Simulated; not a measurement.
# CrF6K2Se, PBE +U: a self-consistent calculation at fixed positions

Program: an electronic-structure code (development build), plane waves with its own PAW datasets. The cell is a known structure type with other elements put in, then strained and with its atoms displaced. It was generated, and needn't be a real material.

## Input

Lengths are in Å, energies in eV and positions fractional. Keys for the starting density, mixing and convergence are left out.

```yaml
crystal:
  lattice:
    - [0.005084, 4.277723, 4.305229]
    - [4.32882, -0.028213, 4.338526]
    - [4.168148, 4.150349, 0.132459]
  atoms:
    - { symbol: Cr, position: [0.002969, 0.941339, 0.013224] }
    - { symbol: F, position: [0.815815, 0.180469, 0.181478] }
    - { symbol: F, position: [0.214382, 0.735918, 0.288345] }
    - { symbol: F, position: [0.209343, 0.77158, 0.796322] }
    - { symbol: F, position: [0.805968, 0.218125, 0.747642] }
    - { symbol: F, position: [0.223449, 0.222226, 0.698176] }
    - { symbol: F, position: [0.758888, 0.762887, 0.225152] }
    - { symbol: K, position: [0.244742, 0.256276, 0.270738] }
    - { symbol: K, position: [0.744401, 0.774475, 0.780955] }
    - { symbol: Se, position: [0.474746, 0.578894, 0.497812] }
kpoints:
  mp_grid: { grid: [4, 4, 4], shift: [0.0, 0.5, 0.5] }
magnetization:
  spin_polarized: false
scf:
  occupations: { method: fermi_dirac }
  lower_state_search: "off"
hamiltonian:
  pseudopotentials: { kind: paw }
  xc: pbe
  hubbard:
    projectors: all-electron-ortho-atomic
    sites: [{ species: Cr, l: d, u: 4.43, j: 0.52 }]
basis:
  ecutwfc: 420
```

## Result

- Free energy: -16768.5091 eV per cell, -1676.8509 eV per atom (its zero depends on the PAW datasets)
- Energy extrapolated to zero smearing: -16768.4165 eV per cell
- Valence electrons: 90
- k-points at the start of the run: 32
- Spin: not polarised

Electrons near each atom are the smooth valence density's integral over a sphere (radii in Å: Cr 1.40, F 0.96, K 1.40, Se 1.40). The spheres may overlap, only waves up to 11 Å⁻¹ are summed, and the values aren't ionic charges.

| Atom | Electrons |
|---|---|
| Cr 1 | 15.34 |
| F 2 | 6.75 |
| F 3 | 6.70 |
| F 4 | 6.87 |
| F 5 | 6.69 |
| F 6 | 6.68 |
| F 7 | 6.78 |
| K 8 | 7.87 |
| K 9 | 7.82 |
| Se 10 | 14.92 |

Eigenvalues of the Hubbard occupation matrices (for one spin):

- Cr 1 3d: 0.17 0.18 0.32 0.56 0.96

Long-wave Fourier components of the smooth valence density, as its integral over the cell times exp(-iG·r), in electrons:

| h k l | d, Å | Re | Im |
|---|---|---|---|
| 0 1 0 | 4.983 | 5.75 | 10.8 |
| 1 1 1 | 4.939 | 6.35 | 9.36 |
| 1 0 0 | 4.933 | 7.50 | -2.82 |
| 0 0 1 | 4.738 | 0.25 | -0.90 |
| 1 1 0 | 4.252 | 22.1 | 0.91 |
| 0 1 1 | 4.241 | 23.9 | 2.21 |
| 1 0 1 | 4.225 | 22.8 | 8.41 |
| 1 2 1 | 3.064 | 17.6 | -10.8 |
| 1 -1 0 | 3.051 | 19.6 | 8.68 |
| 2 1 1 | 3.034 | 21.6 | -3.72 |
| 0 1 -1 | 2.961 | 17.0 | -0.31 |
| 1 0 -1 | 2.945 | 20.5 | 7.81 |
| 1 1 2 | 2.939 | 17.5 | 0.06 |
| 0 2 1 | 2.607 | -1.84 | 12.1 |

This state isn't known to be the ground state.
